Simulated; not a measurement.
# As2Rb2H4O8, BLYP: a self-consistent calculation at fixed positions

Program: an electronic-structure code (development build), plane waves with its own PAW datasets. The cell is a known structure type with other elements put in, at an estimated volume, with no exact symmetry. It was generated, and needn't be a real material.

## Input

Lengths are in Å, energies in eV and positions fractional. Keys for the starting density, mixing and convergence are left out.

```yaml
crystal:
  lattice:
    - [0.02063918, 5.69248487, 3.98918906]
    - [0.08379832, -5.7044359, 4.00604964]
    - [5.8299816, -0.02677916, -3.9212087]
  atoms:
    - { symbol: As, position: [0.00269, 0.003684, 0.009389] }
    - { symbol: As, position: [0.72376, 0.24332, 0.481002] }
    - { symbol: Rb, position: [0.476692, 0.470489, 0.986556] }
    - { symbol: Rb, position: [0.233475, 0.745455, 0.496668] }
    - { symbol: H, position: [0.009331, 0.648247, 0.930686] }
    - { symbol: H, position: [0.725136, 0.100024, 0.101876] }
    - { symbol: H, position: [0.826956, 0.967013, 0.57914] }
    - { symbol: H, position: [0.393198, 0.253614, 0.420415] }
    - { symbol: O, position: [0.221552, 0.268721, 0.229045] }
    - { symbol: O, position: [0.022346, 0.950556, 0.759667] }
    - { symbol: O, position: [0.722853, 0.277959, 0.272974] }
    - { symbol: O, position: [0.005016, 0.448761, 0.721054] }
    - { symbol: O, position: [0.02346, 0.779894, 0.053229] }
    - { symbol: O, position: [0.707269, 0.960488, 0.946315] }
    - { symbol: O, position: [0.708641, 0.987847, 0.428192] }
    - { symbol: O, position: [0.529767, 0.283096, 0.552491] }
kpoints:
  mp_grid: { grid: [3, 3, 3], shift: [0.0, 0.5, 0.0] }
magnetization:
  spin_polarized: false
scf:
  occupations: { method: fermi_dirac, width: 0.0335 }
hamiltonian:
  pseudopotentials: { kind: paw }
  xc: blyp
basis:
  ecutwfc: 420
```

## Result

- Free energy: -20910.9240 eV per cell, -1306.9327 eV per atom (its zero depends on the PAW datasets)
- Energy extrapolated to zero smearing: -20910.9240 eV per cell
- Valence electrons: 100
- k-points at the start of the run: 14
- Spin: not polarised

Electrons near each atom are the smooth valence density's integral over a sphere (radii in Å: As 1.40, Rb 1.40, H 0.66, O 0.95). The spheres may overlap, only waves up to 11 Å⁻¹ are summed, and the values aren't ionic charges.

| Atom | Electrons |
|---|---|
| As 1 | 15.95 |
| As 2 | 17.30 |
| Rb 3 | 7.42 |
| Rb 4 | 7.42 |
| H 5 | 0.97 |
| H 6 | 0.74 |
| H 7 | 0.63 |
| H 8 | 1.01 |
| O 9 | 5.71 |
| O 10 | 5.68 |
| O 11 | 5.95 |
| O 12 | 5.66 |
| O 13 | 5.92 |
| O 14 | 5.71 |
| O 15 | 5.85 |
| O 16 | 5.99 |

Long-wave Fourier components of the smooth valence density, as its integral over the cell times exp(-iG·r), in electrons:

| h k l | d, Å | Re | Im |
|---|---|---|---|
| 0 0 1 | 5.880 | -0.49 | -2.48 |
| 0 1 0 | 5.793 | 16.5 | -17.4 |
| 1 0 0 | 5.749 | 13.6 | 15.6 |
| 1 -1 0 | 5.698 | -0.93 | -3.10 |
| 1 0 -1 | 5.677 | 15.8 | -17.1 |
| 0 1 -1 | 5.658 | 18.7 | 18.0 |
| 1 -1 -1 | 4.115 | 35.6 | 0.39 |
| 1 -1 1 | 4.070 | 36.5 | 3.34 |
| 1 1 -1 | 3.997 | -2.39 | 0.08 |
| 0 1 1 | 3.406 | -0.34 | 14.2 |
| 1 0 1 | 3.384 | 18.0 | -2.27 |
| 1 1 0 | 3.346 | 28.9 | 22.5 |
| 1 0 -2 | 3.340 | 3.51 | 17.9 |
| 0 1 -2 | 3.324 | 13.1 | -2.03 |

This state isn't known to be the ground state.
